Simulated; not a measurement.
# I4N4Eu4, a composed functional: a self-consistent calculation at fixed positions

Program: an electronic-structure code (development build), plane waves with its own PAW datasets. The cell is disordered. It was generated, and needn't be a real material.

## Input

Lengths are in Å, energies in eV and positions fractional. Keys for the starting density, mixing and convergence are left out.

```yaml
crystal:
  lattice:
    - [8.561895, -0.408952, 0.338484]
    - [-0.615304, 6.272439, -1.225068]
    - [0.713358, -0.262836, 6.230908]
  atoms:
    - { symbol: I, position: [0.009756, 0.294331, 0.470687] }
    - { symbol: I, position: [0.987878, 0.188953, 0.940083] }
    - { symbol: I, position: [0.098826, 0.625448, 0.862214] }
    - { symbol: I, position: [0.861644, 0.781151, 0.663621] }
    - { symbol: "N", position: [0.698061, 0.049167, 0.930285] }
    - { symbol: "N", position: [0.548485, 0.784489, 0.545408] }
    - { symbol: "N", position: [0.369857, 0.56514, 0.657235] }
    - { symbol: "N", position: [0.99026, 0.939355, 0.192397] }
    - { symbol: Eu, position: [0.622352, 0.285699, 0.626436] }
    - { symbol: Eu, position: [0.751291, 0.569838, 0.168194] }
    - { symbol: Eu, position: [0.244123, 0.945401, 0.51882] }
    - { symbol: Eu, position: [0.324878, 0.42678, 0.130049] }
kpoints:
  mp_grid: { grid: [2, 3, 3], shift: [0.0, 0.5, 0.0] }
magnetization:
  spin_polarized: false
scf:
  occupations: { method: fermi_dirac }
  lower_state_search: "off"
hamiltonian:
  pseudopotentials: { kind: paw }
  xc: { exchange: b88, correlation: none }
basis:
  ecutwfc: 420
```

## Result

- Free energy: -66093.4352 eV per cell, -5507.7863 eV per atom (its zero depends on the PAW datasets)
- Energy extrapolated to zero smearing: -66092.5756 eV per cell
- Valence electrons: 156
- k-points at the start of the run: 10
- Spin: not polarised

Electrons near each atom are the smooth valence density's integral over a sphere (radii in Å: I 1.40, N 1.02, Eu 1.40). The spheres may overlap, only waves up to 11 Å⁻¹ are summed, and the values aren't ionic charges.

| Atom | Electrons |
|---|---|
| I 1 | 15.17 |
| I 2 | 15.15 |
| I 3 | 15.18 |
| I 4 | 15.16 |
| N 5 | 4.35 |
| N 6 | 4.32 |
| N 7 | 4.35 |
| N 8 | 4.42 |
| Eu 9 | 14.64 |
| Eu 10 | 14.67 |
| Eu 11 | 14.67 |
| Eu 12 | 14.68 |

Long-wave Fourier components of the smooth valence density, as its integral over the cell times exp(-iG·r), in electrons:

| h k l | d, Å | Re | Im |
|---|---|---|---|
| 1 0 0 | 8.417 | 32.1 | 2.93 |
| 0 1 0 | 6.188 | -16.0 | -5.56 |
| 0 0 1 | 6.045 | -7.32 | 18.3 |
| 1 -1 0 | 5.290 | 8.58 | 0.20 |
| 1 0 1 | 5.225 | 5.37 | 8.52 |
| 0 1 -1 | 4.906 | -8.82 | -12.6 |
| 1 1 0 | 4.728 | 6.69 | -0.33 |
| 1 -1 1 | 4.647 | 10.3 | -2.50 |
| 1 0 -1 | 4.646 | 14.1 | -6.56 |
| 2 0 0 | 4.208 | 0.21 | -2.63 |
| 1 1 -1 | 3.922 | 19.0 | 14.3 |
| 0 1 1 | 3.910 | -21.8 | 7.42 |
| 2 -1 0 | 3.687 | 15.5 | 20.3 |
| 2 0 1 | 3.673 | 10.5 | 15.3 |

This state isn't known to be the ground state.
